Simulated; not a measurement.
# Al18N17, r2SCAN: a self-consistent calculation at fixed positions

Program: an electronic-structure code (development build), plane waves with its own PAW datasets. The cell is a crystal's, with a point defect. It was generated, and needn't be a real material.

## Input

Lengths are in Å, energies in eV and positions fractional. Keys for the starting density, mixing and convergence are left out.

```yaml
crystal:
  lattice:
    - [9.31259729, 0.0, 0.0]
    - [-4.65629865, 8.06494583, 0.0]
    - [0.0, 0.0, 5.01328154]
  atoms:
    - { symbol: Al, position: [0.111111111, 0.888888889, 0.0] }
    - { symbol: Al, position: [0.111111111, 0.222222222, 0.0] }
    - { symbol: Al, position: [0.111111111, 0.555555556, 0.0], spin: 0.25 }
    - { symbol: Al, position: [0.444444444, 0.888888889, 0.0] }
    - { symbol: Al, position: [0.444444444, 0.222222222, 0.0] }
    - { symbol: Al, position: [0.444444444, 0.555555556, 0.0] }
    - { symbol: Al, position: [0.777777778, 0.888888889, 0.0] }
    - { symbol: Al, position: [0.777777778, 0.222222222, 0.0], spin: 0.25 }
    - { symbol: Al, position: [0.777777778, 0.555555556, 0.0], spin: 0.25 }
    - { symbol: Al, position: [0.222222222, 0.777777778, 0.5] }
    - { symbol: Al, position: [0.222222222, 0.111111111, 0.5] }
    - { symbol: Al, position: [0.222222222, 0.444444444, 0.5] }
    - { symbol: Al, position: [0.555555556, 0.777777778, 0.5] }
    - { symbol: Al, position: [0.555555556, 0.111111111, 0.5] }
    - { symbol: Al, position: [0.555555556, 0.444444444, 0.5] }
    - { symbol: Al, position: [0.888888889, 0.777777778, 0.5] }
    - { symbol: Al, position: [0.888888889, 0.111111111, 0.5] }
    - { symbol: Al, position: [0.888888889, 0.444444444, 0.5], spin: 0.25 }
    - { symbol: "N", position: [0.111111111, 0.888888889, 0.379] }
    - { symbol: "N", position: [0.111111111, 0.222222222, 0.379] }
    - { symbol: "N", position: [0.111111111, 0.555555556, 0.379] }
    - { symbol: "N", position: [0.444444444, 0.888888889, 0.379] }
    - { symbol: "N", position: [0.444444444, 0.222222222, 0.379] }
    - { symbol: "N", position: [0.444444444, 0.555555556, 0.379] }
    - { symbol: "N", position: [0.777777778, 0.888888889, 0.379] }
    - { symbol: "N", position: [0.777777778, 0.222222222, 0.379] }
    - { symbol: "N", position: [0.777777778, 0.555555556, 0.379] }
    - { symbol: "N", position: [0.222222222, 0.777777778, 0.879] }
    - { symbol: "N", position: [0.222222222, 0.111111111, 0.879] }
    - { symbol: "N", position: [0.222222222, 0.444444444, 0.879] }
    - { symbol: "N", position: [0.555555556, 0.777777778, 0.879] }
    - { symbol: "N", position: [0.555555556, 0.111111111, 0.879] }
    - { symbol: "N", position: [0.555555556, 0.444444444, 0.879] }
    - { symbol: "N", position: [0.888888889, 0.777777778, 0.879] }
    - { symbol: "N", position: [0.888888889, 0.111111111, 0.879] }
kpoints:
  mp_grid: { grid: [3, 3, 4], shift: [0.0, 0.0, 0.5] }
magnetization:
  spin_polarized: true
scf:
  occupations: { method: fermi_dirac, width: 0.0114 }
hamiltonian:
  pseudopotentials: { kind: paw }
  xc: r2scan
basis:
  ecutwfc: 500
```

## Result

- Free energy: -16321.0673 eV per cell, -466.3162 eV per atom (its zero depends on the PAW datasets)
- Energy extrapolated to zero smearing: -16321.0672 eV per cell
- Valence electrons: 139
- k-points at the start of the run: 8
- Spin: collinear
- Total spin moment of the cell: about 1.0 μB

Electrons near each atom are the smooth valence density's integral over a sphere (radii in Å: Al 1.40, N 1.02). The spheres may overlap, only waves up to 11 Å⁻¹ are summed, and the values aren't ionic charges. The spin moments are the program's own, from other spheres that don't overlap.

| Atom | Electrons | Spin moment, μB |
|---|---|---|
| Al 1 | 3.42 | 0.00 |
| Al 2 | 3.42 | 0.00 |
| Al 3 | 2.99 | 0.01 |
| Al 4 | 3.41 | 0.00 |
| Al 5 | 3.42 | 0.00 |
| Al 6 | 3.41 | 0.00 |
| Al 7 | 3.41 | 0.00 |
| Al 8 | 2.99 | 0.01 |
| Al 9 | 2.99 | 0.01 |
| Al 10 | 3.42 | 0.00 |
| Al 11 | 3.43 | 0.00 |
| Al 12 | 3.42 | 0.00 |
| Al 13 | 3.42 | 0.00 |
| Al 14 | 3.42 | 0.00 |
| Al 15 | 3.42 | 0.00 |
| Al 16 | 3.42 | 0.00 |
| Al 17 | 3.42 | 0.00 |
| Al 18 | 3.09 | 0.05 |
| N 19 | 5.22 | 0.00 |
| N 20 | 5.22 | 0.00 |
| N 21 | 5.20 | 0.05 |
| N 22 | 5.22 | 0.00 |
| N 23 | 5.22 | 0.00 |
| N 24 | 5.22 | 0.00 |
| N 25 | 5.22 | 0.00 |
| N 26 | 5.20 | 0.05 |
| N 27 | 5.20 | 0.05 |
| N 28 | 5.21 | 0.00 |
| N 29 | 5.22 | 0.00 |
| N 30 | 5.21 | 0.00 |
| N 31 | 5.22 | 0.00 |
| N 32 | 5.21 | 0.00 |
| N 33 | 5.21 | 0.00 |
| N 34 | 5.21 | 0.00 |
| N 35 | 5.21 | 0.00 |

Long-wave Fourier components of the smooth valence density, as its integral over the cell times exp(-iG·r), in electrons:

| h k l | d, Å | Re | Im |
|---|---|---|---|
| 1 0 0 | 8.065 | -3.63 | -3.04 |
| 0 1 0 | 8.065 | 4.45 | 1.62 |
| 1 -1 0 | 8.065 | 4.45 | 1.62 |
| 0 0 1 | 5.013 | -3.34 | -3.16 |
| 1 -2 0 | 4.656 | -4.25 | 0.00 |
| 2 -1 0 | 4.656 | 2.12 | 3.68 |
| 1 1 0 | 4.656 | 2.12 | 3.68 |
| 0 1 1 | 4.258 | 1.90 | 3.81 |
| 0 1 -1 | 4.258 | 3.91 | -1.71 |
| 1 0 1 | 4.258 | -0.47 | -4.24 |
| 1 0 -1 | 4.258 | -4.25 | 0.26 |
| 1 -1 1 | 4.258 | 1.90 | 3.81 |
| 1 -1 -1 | 4.258 | 3.91 | -1.71 |
| 2 0 0 | 4.032 | -0.70 | -4.02 |

This state isn't known to be the ground state.
